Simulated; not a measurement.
# V2Pb2O6, PBE: a self-consistent calculation at fixed positions

Program: an electronic-structure code (development build), plane waves with its own PAW datasets. The cell matches entry 4000425 of the Crystallography Open Database, at 0.977 times its volume per atom.

## Input

Lengths are in Å, energies in eV and positions fractional. Keys for the starting density, mixing and convergence are left out.

```yaml
crystal:
  lattice:
    - [3.77069772, 0.0, 4.63422575]
    - [0.0, 3.77069772, 0.0]
    - [3.77069772, 0.0, -4.63422575]
  symmetry: { detect: false, time_reversal: true }
  atoms:
    - { symbol: V, position: [0.0, 0.0, 0.0], spin: 2.0 }
    - { symbol: V, position: [0.5, 0.0, 0.5], spin: 2.0 }
    - { symbol: Pb, position: [0.0354, 0.5, 0.4646] }
    - { symbol: Pb, position: [0.5354, 0.5, 0.9646] }
    - { symbol: O, position: [0.1903, 0.0, 0.3097] }
    - { symbol: O, position: [0.6903, 0.0, 0.8097] }
    - { symbol: O, position: [0.4403, 0.5, 0.5597] }
    - { symbol: O, position: [0.9403, 0.5, 0.0597] }
    - { symbol: O, position: [0.179, 0.0, 0.821] }
    - { symbol: O, position: [0.679, 0.0, 0.321] }
kpoints:
  mp_grid: { grid: [3, 5, 3], shift: [0.5, 0.0, 0.5] }
magnetization:
  spin_polarized: true
scf:
  occupations: { method: fermi_dirac }
  lower_state_search: standard
hamiltonian:
  pseudopotentials: { kind: paw }
  xc: pbe
total_charge: 1
basis:
  ecutwfc: 420
```

## Result

- Free energy: -33057.1479 eV per cell, -3305.7148 eV per atom (its zero depends on the PAW datasets)
- Energy extrapolated to zero smearing: -33057.1134 eV per cell
- Valence electrons: 89
- k-points at the start of the run: 23
- Spin: collinear
- Total spin moment of the cell: about 0.0 μB

Electrons near each atom are the smooth valence density's integral over a sphere (radii in Å: V 1.40, Pb 1.40, O 0.95). The spheres may overlap, only waves up to 11 Å⁻¹ are summed, and the values aren't ionic charges. The spin moments are the program's own, from other spheres that don't overlap.

| Atom | Electrons | Spin moment, μB |
|---|---|---|
| V 1 | 13.45 | 0.30 |
| V 2 | 13.45 | -0.30 |
| Pb 3 | 11.89 | 0.00 |
| Pb 4 | 11.89 | 0.00 |
| O 5 | 5.69 | 0.00 |
| O 6 | 5.69 | 0.00 |
| O 7 | 5.68 | 0.02 |
| O 8 | 5.68 | -0.02 |
| O 9 | 5.65 | -0.03 |
| O 10 | 5.65 | 0.03 |

Long-wave Fourier components of the smooth valence density, as its integral over the cell times exp(-iG·r), in electrons:

| h k l | d, Å | Re | Im |
|---|---|---|---|
| 1 0 -1 | 4.634 | 11.0 | 15.0 |
| 0 1 0 | 3.771 | 10.4 | 0.00 |
| 1 0 1 | 3.771 | 10.4 | 0.00 |
| 0 0 2 | 2.925 | 23.8 | 13.1 |
| 1 1 -1 | 2.925 | 23.8 | -13.1 |
| 1 -1 -1 | 2.925 | 23.8 | -13.1 |
| 2 0 0 | 2.925 | 23.8 | -13.1 |
| 1 1 1 | 2.666 | 19.7 | 0.00 |
| 1 -1 1 | 2.666 | 19.7 | 0.00 |
| 2 0 -2 | 2.317 | 19.7 | 13.0 |
| 0 1 2 | 2.311 | -11.7 | 10.9 |
| 0 1 -2 | 2.311 | -11.7 | -10.9 |
| 2 1 0 | 2.311 | -11.7 | -10.9 |
| 2 -1 0 | 2.311 | -11.7 | -10.9 |

This state isn't known to be the ground state.
